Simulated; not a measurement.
# Pd2Cu2As2S4, PBE +U: a self-consistent calculation at fixed positions

Program: an electronic-structure code (development build), plane waves with its own PAW datasets. The cell is a known structure type with other elements put in, then strained and with its atoms displaced. It was generated, and needn't be a real material.

## Input

Lengths are in Å, energies in eV and positions fractional. Keys for the starting density, mixing and convergence are left out.

```yaml
crystal:
  lattice:
    - [3.709076, -0.009291, 0.018032]
    - [1.874175, -7.921885, 0.039783]
    - [-0.028095, 0.022682, -5.852388]
  atoms:
    - { symbol: Pd, position: [0.247899, 0.635802, 0.740769] }
    - { symbol: Pd, position: [0.883318, 0.353211, 0.248011] }
    - { symbol: Cu, position: [0.513731, 0.095983, 0.754622] }
    - { symbol: Cu, position: [0.60116, 0.905146, 0.255579] }
    - { symbol: As, position: [0.276864, 0.548635, 0.135657] }
    - { symbol: As, position: [0.81815, 0.459331, 0.615737] }
    - { symbol: S, position: [0.450794, 0.17397, 0.359806] }
    - { symbol: S, position: [0.641197, 0.83572, 0.862873] }
    - { symbol: S, position: [0.157859, 0.775925, 0.355205] }
    - { symbol: S, position: [0.933864, 0.221945, 0.85653] }
kpoints:
  mp_grid: { grid: [5, 3, 3], shift: [0.0, 0.0, 0.5] }
magnetization:
  spin_polarized: true
  magnetic_field: 8.19
scf:
  occupations: { method: methfessel_paxton, width: 0.225 }
hamiltonian:
  pseudopotentials: { kind: paw }
  xc: pbe
  hubbard:
    projectors: all-electron-ortho-atomic
    sites:
      - { species: Cu, l: d, u_eff: 2.34 }
      - { species: Pd, l: d, u_eff: 3.52 }
basis:
  ecutwfc: 420
```

## Result

- Free energy: -40515.5285 eV per cell, -4051.5529 eV per atom (its zero depends on the PAW datasets)
- Energy extrapolated to zero smearing: -40515.5290 eV per cell
- Valence electrons: 128
- k-points at the start of the run: 23
- Spin: collinear, with every site's spin moment under 0.01 μB

Electrons near each atom are the smooth valence density's integral over a sphere (radii in Å: Pd 1.40, Cu 1.40, As 1.40, S 1.32). The spheres may overlap, only waves up to 11 Å⁻¹ are summed, and the values aren't ionic charges.

| Atom | Electrons |
|---|---|
| Pd 1 | 17.59 |
| Pd 2 | 17.68 |
| Cu 3 | 19.07 |
| Cu 4 | 19.01 |
| As 5 | 14.19 |
| As 6 | 14.23 |
| S 7 | 5.43 |
| S 8 | 5.38 |
| S 9 | 5.55 |
| S 10 | 5.49 |

Long-wave Fourier components of the smooth valence density, as its integral over the cell times exp(-iG·r), in electrons:

| h k l | d, Å | Re | Im |
|---|---|---|---|
| 0 1 0 | 7.917 | -11.0 | -0.32 |
| 0 0 1 | 5.852 | -1.88 | -1.24 |
| 0 1 -1 | 4.723 | 0.05 | 2.78 |
| 0 1 1 | 4.689 | 3.49 | 3.30 |
| 0 2 0 | 3.958 | 14.9 | -1.29 |
| 1 1 0 | 3.615 | -14.5 | 5.70 |
| 1 0 0 | 3.607 | -16.0 | 5.61 |
| 0 2 -1 | 3.291 | -43.2 | -7.23 |
| 0 2 1 | 3.267 | 41.1 | -4.45 |
| 1 1 -1 | 3.091 | 13.7 | 4.29 |
| 1 0 -1 | 3.081 | -11.8 | -3.06 |
| 1 1 1 | 3.060 | -7.78 | 14.7 |
| 1 0 1 | 3.060 | 5.75 | -14.9 |
| 1 2 0 | 3.042 | -48.7 | 17.7 |

This state isn't known to be the ground state.
